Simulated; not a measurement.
# Ag2Nd2, PBE: a self-consistent calculation at fixed positions

Program: an electronic-structure code (development build), plane waves with its own PAW datasets. The cell matches entry 1509479 of the Crystallography Open Database, at 1.005 times its volume per atom.

## Input

Lengths are in Å, energies in eV and positions fractional. Keys for the starting density, mixing and convergence are left out.

```yaml
crystal:
  lattice:
    - [3.73606343, 3.73606343, 0.0]
    - [0.0, 3.73606343, 3.73606343]
    - [3.73606343, 0.0, 3.73606343]
  atoms:
    - { symbol: Ag, position: [0.0, 0.0, 0.0] }
    - { symbol: Ag, position: [0.5, 0.5, 0.5] }
    - { symbol: Nd, position: [0.25, 0.25, 0.25] }
    - { symbol: Nd, position: [0.75, 0.75, 0.75] }
kpoints:
  mp_grid: { grid: [4, 4, 4], shift: [0.0, 0.0, 0.0] }
magnetization:
  spin_polarized: true
scf:
  occupations: { method: fermi_dirac }
hamiltonian:
  pseudopotentials: { kind: paw }
  xc: pbe
basis:
  ecutwfc: 420
```

## Result

- Free energy: -29844.2332 eV per cell, -7461.0583 eV per atom (its zero depends on the PAW datasets)
- Energy extrapolated to zero smearing: -29844.0475 eV per cell
- Valence electrons: 66
- k-points at the start of the run: 36 (the crystal's symmetry wasn't imposed)
- Spin: collinear
- Total spin moment of the cell: about 7.5 μB

Electrons near each atom are the smooth valence density's integral over a sphere (radii in Å: Ag 1.40, Nd 1.40). The spheres may overlap, only waves up to 11 Å⁻¹ are summed, and the values aren't ionic charges. The spin moments are the program's own, from other spheres that don't overlap.

| Atom | Electrons | Spin moment, μB |
|---|---|---|
| Ag 1 | 18.10 | 0.03 |
| Ag 2 | 18.10 | 0.03 |
| Nd 3 | 11.55 | 3.48 |
| Nd 4 | 11.55 | 3.48 |

Long-wave Fourier components of the smooth valence density, as its integral over the cell times exp(-iG·r), in electrons:

| h k l | d, Å | Re | Im |
|---|---|---|---|
| 0 1 1 | 3.736 | 12.4 | 0.00 |
| 1 0 1 | 3.736 | 12.4 | 0.00 |
| 1 1 0 | 3.736 | 12.4 | 0.00 |
| 0 1 -1 | 2.642 | 33.8 | 0.00 |
| 1 0 -1 | 2.642 | 33.8 | 0.00 |
| 1 1 2 | 2.642 | 33.8 | 0.00 |
| 1 2 1 | 2.642 | 33.8 | 0.00 |
| 1 -1 0 | 2.642 | 33.8 | 0.00 |
| 2 1 1 | 2.642 | 33.8 | 0.00 |
| 0 0 2 | 2.157 | 10.3 | 0.00 |
| 0 2 0 | 2.157 | 10.3 | 0.00 |
| 2 0 0 | 2.157 | 10.3 | 0.00 |
| 2 2 2 | 2.157 | 10.3 | 0.00 |
| 0 2 2 | 1.868 | 20.4 | 0.00 |

This state isn't known to be the ground state. An open f shell has many self-consistent states, and a run often ends in a higher one.
